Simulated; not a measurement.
# CsRe, r2SCAN with spin-orbit coupling: a self-consistent calculation at fixed positions

Program: an electronic-structure code (development build), plane waves with its own PAW datasets. The cell is a known structure type with other elements put in, at an estimated volume. It was generated, and needn't be a real material.

## Input

Lengths are in Å, energies in eV and positions fractional. Keys for the starting density, mixing and convergence are left out.

```yaml
crystal:
  lattice:
    - [3.901838, 0.0, 0.0]
    - [0.0, 3.901838, 0.0]
    - [0.0, 0.0, 3.901838]
  atoms:
    - { symbol: Cs, position: [0.0, 0.0, 0.0] }
    - { symbol: Re, position: [0.5, 0.5, 0.5] }
kpoints:
  mp_grid: { grid: [5, 5, 5], shift: [0.5, 0.5, 0.5] }
magnetization:
  noncollinear: true
  spin_orbit: true
scf:
  occupations: { method: fermi_dirac }
hamiltonian:
  pseudopotentials: { kind: paw_fr }
  xc: r2scan
basis:
  ecutwfc: 500
```

## Result

- Free energy: -16522.3871 eV per cell, -8261.1935 eV per atom (its zero depends on the PAW datasets)
- Energy extrapolated to zero smearing: -16522.2954 eV per cell
- Valence electrons: 24
- k-points at the start of the run: 10
- Spin: spinor wavefunctions, with every site's spin moment under 0.01 μB

Electrons near each atom are the smooth valence density's integral over a sphere (radii in Å: Cs 1.40, Re 1.40). The spheres may overlap, only waves up to 11 Å⁻¹ are summed, and the values aren't ionic charges.

| Atom | Electrons |
|---|---|
| Cs 1 | 6.75 |
| Re 2 | 13.18 |

Long-wave Fourier components of the smooth valence density, as its integral over the cell times exp(-iG·r), in electrons:

| h k l | d, Å | Re | Im |
|---|---|---|---|
| 0 0 1 | 3.902 | -5.81 | 0.00 |
| 0 1 0 | 3.902 | -5.81 | 0.00 |
| 1 0 0 | 3.902 | -5.81 | 0.00 |
| 0 1 1 | 2.759 | 9.87 | 0.00 |
| 0 1 -1 | 2.759 | 9.87 | 0.00 |
| 1 0 1 | 2.759 | 9.87 | 0.00 |
| 1 0 -1 | 2.759 | 9.87 | 0.00 |
| 1 1 0 | 2.759 | 9.87 | 0.00 |
| 1 -1 0 | 2.759 | 9.87 | 0.00 |
| 1 1 1 | 2.253 | -4.38 | 0.00 |
| 1 1 -1 | 2.253 | -4.38 | 0.00 |
| 1 -1 1 | 2.253 | -4.38 | 0.00 |
| 1 -1 -1 | 2.253 | -4.38 | 0.00 |
| 0 0 2 | 1.951 | 4.89 | 0.00 |

A later search on this cell and these settings reached a state 574 meV per atom lower, so the state above isn't the ground state.
